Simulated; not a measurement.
# Be16S15P, r2SCAN: a self-consistent calculation at fixed positions

Program: an electronic-structure code (development build), plane waves with its own PAW datasets. The cell is a crystal's, with a point defect. It was generated, and needn't be a real material.

## Input

Lengths are in Å, energies in eV and positions fractional. Keys for the starting density, mixing and convergence are left out.

```yaml
crystal:
  lattice:
    - [-4.84525091, 4.84525091, 4.84525091]
    - [4.84525091, -4.84525091, 4.84525091]
    - [4.84525091, 4.84525091, -4.84525091]
  atoms:
    - { symbol: Be, position: [0.0, 0.0, 0.002591087] }
    - { symbol: Be, position: [0.0, 0.252591087, 0.75] }
    - { symbol: Be, position: [0.0, 0.5, 0.5] }
    - { symbol: Be, position: [0.0, 0.75, 0.25] }
    - { symbol: Be, position: [0.252591087, 0.0, 0.75] }
    - { symbol: Be, position: [0.25, 0.25, 0.5] }
    - { symbol: Be, position: [0.25, 0.5, 0.25] }
    - { symbol: Be, position: [0.25, 0.75, 0.0] }
    - { symbol: Be, position: [0.5, 0.0, 0.5] }
    - { symbol: Be, position: [0.5, 0.25, 0.25] }
    - { symbol: Be, position: [0.5, 0.5, 0.0] }
    - { symbol: Be, position: [0.5, 0.75, 0.75] }
    - { symbol: Be, position: [0.75, 0.0, 0.25] }
    - { symbol: Be, position: [0.75, 0.25, 0.0] }
    - { symbol: Be, position: [0.75, 0.5, 0.75] }
    - { symbol: Be, position: [0.747408913, 0.747408913, 0.497408913] }
    - { symbol: S, position: [0.25, 0.25, 0.25] }
    - { symbol: S, position: [0.25, 0.5, 0.0] }
    - { symbol: S, position: [0.25, 0.75, 0.75] }
    - { symbol: S, position: [0.25, 0.0, 0.5] }
    - { symbol: S, position: [0.5, 0.25, 0.0] }
    - { symbol: S, position: [0.5, 0.5, 0.75] }
    - { symbol: S, position: [0.5, 0.75, 0.5] }
    - { symbol: S, position: [0.5, 0.0, 0.25] }
    - { symbol: S, position: [0.75, 0.25, 0.75] }
    - { symbol: S, position: [0.75, 0.5, 0.5] }
    - { symbol: S, position: [0.75, 0.75, 0.25] }
    - { symbol: S, position: [0.75, 0.0, 0.0] }
    - { symbol: S, position: [0.0, 0.25, 0.5] }
    - { symbol: S, position: [0.0, 0.5, 0.25] }
    - { symbol: S, position: [0.0, 0.75, 0.0] }
    - { symbol: P, position: [0.0, 0.0, 0.75], spin: 1.0 }
kpoints:
  mp_grid: { grid: [3, 3, 3], shift: [0.5, 0.5, 0.5] }
magnetization:
  spin_polarized: true
scf:
  occupations: { method: fermi_dirac }
hamiltonian:
  pseudopotentials: { kind: paw }
  xc: r2scan
basis:
  ecutwfc: 500
```

## Result

- Free energy: -15875.4097 eV per cell, -496.1066 eV per atom (its zero depends on the PAW datasets)
- Energy extrapolated to zero smearing: -15875.3067 eV per cell
- Valence electrons: 127
- k-points at the start of the run: 4
- Spin: collinear, with every site's spin moment under 0.01 μB

Electrons near each atom are the smooth valence density's integral over a sphere (radii in Å: Be 1.31, S 1.32, P 1.39). The spheres may overlap, only waves up to 11 Å⁻¹ are summed, and the values aren't ionic charges.

| Atom | Electrons |
|---|---|
| Be 1 | 2.45 |
| Be 2 | 2.45 |
| Be 3 | 2.41 |
| Be 4 | 2.41 |
| Be 5 | 2.45 |
| Be 6 | 2.41 |
| Be 7 | 2.41 |
| Be 8 | 2.41 |
| Be 9 | 2.41 |
| Be 10 | 2.41 |
| Be 11 | 2.41 |
| Be 12 | 2.41 |
| Be 13 | 2.41 |
| Be 14 | 2.41 |
| Be 15 | 2.41 |
| Be 16 | 2.45 |
| S 17 | 5.61 |
| S 18 | 5.61 |
| S 19 | 5.61 |
| S 20 | 5.61 |
| S 21 | 5.61 |
| S 22 | 5.62 |
| S 23 | 5.61 |
| S 24 | 5.62 |
| S 25 | 5.61 |
| S 26 | 5.61 |
| S 27 | 5.61 |
| S 28 | 5.61 |
| S 29 | 5.61 |
| S 30 | 5.62 |
| S 31 | 5.61 |
| P 32 | 4.78 |

Long-wave Fourier components of the smooth valence density, as its integral over the cell times exp(-iG·r), in electrons:

| h k l | d, Å | Re | Im |
|---|---|---|---|
| 1 0 -1 | 6.852 | 0.00 | 0.95 |
| 1 -1 0 | 6.852 | -0.95 | 0.00 |
| 0 0 1 | 6.852 | 0.00 | -0.95 |
| 0 1 0 | 6.852 | -0.95 | 0.00 |
| 0 1 -1 | 6.852 | 0.00 | 0.95 |
| 1 0 0 | 6.852 | -0.95 | 0.00 |
| 1 1 -1 | 4.845 | 0.00 | 0.94 |
| 1 -1 1 | 4.845 | 0.00 | -0.94 |
| 1 -1 -1 | 4.845 | 0.00 | 0.94 |
| 2 -1 -1 | 3.956 | 0.05 | 0.90 |
| 0 1 1 | 3.956 | 0.05 | -0.90 |
| 0 1 -2 | 3.956 | 0.90 | 0.05 |
| 0 2 -1 | 3.956 | 0.05 | 0.90 |
| 1 0 1 | 3.956 | 0.05 | -0.90 |

This state isn't known to be the ground state.
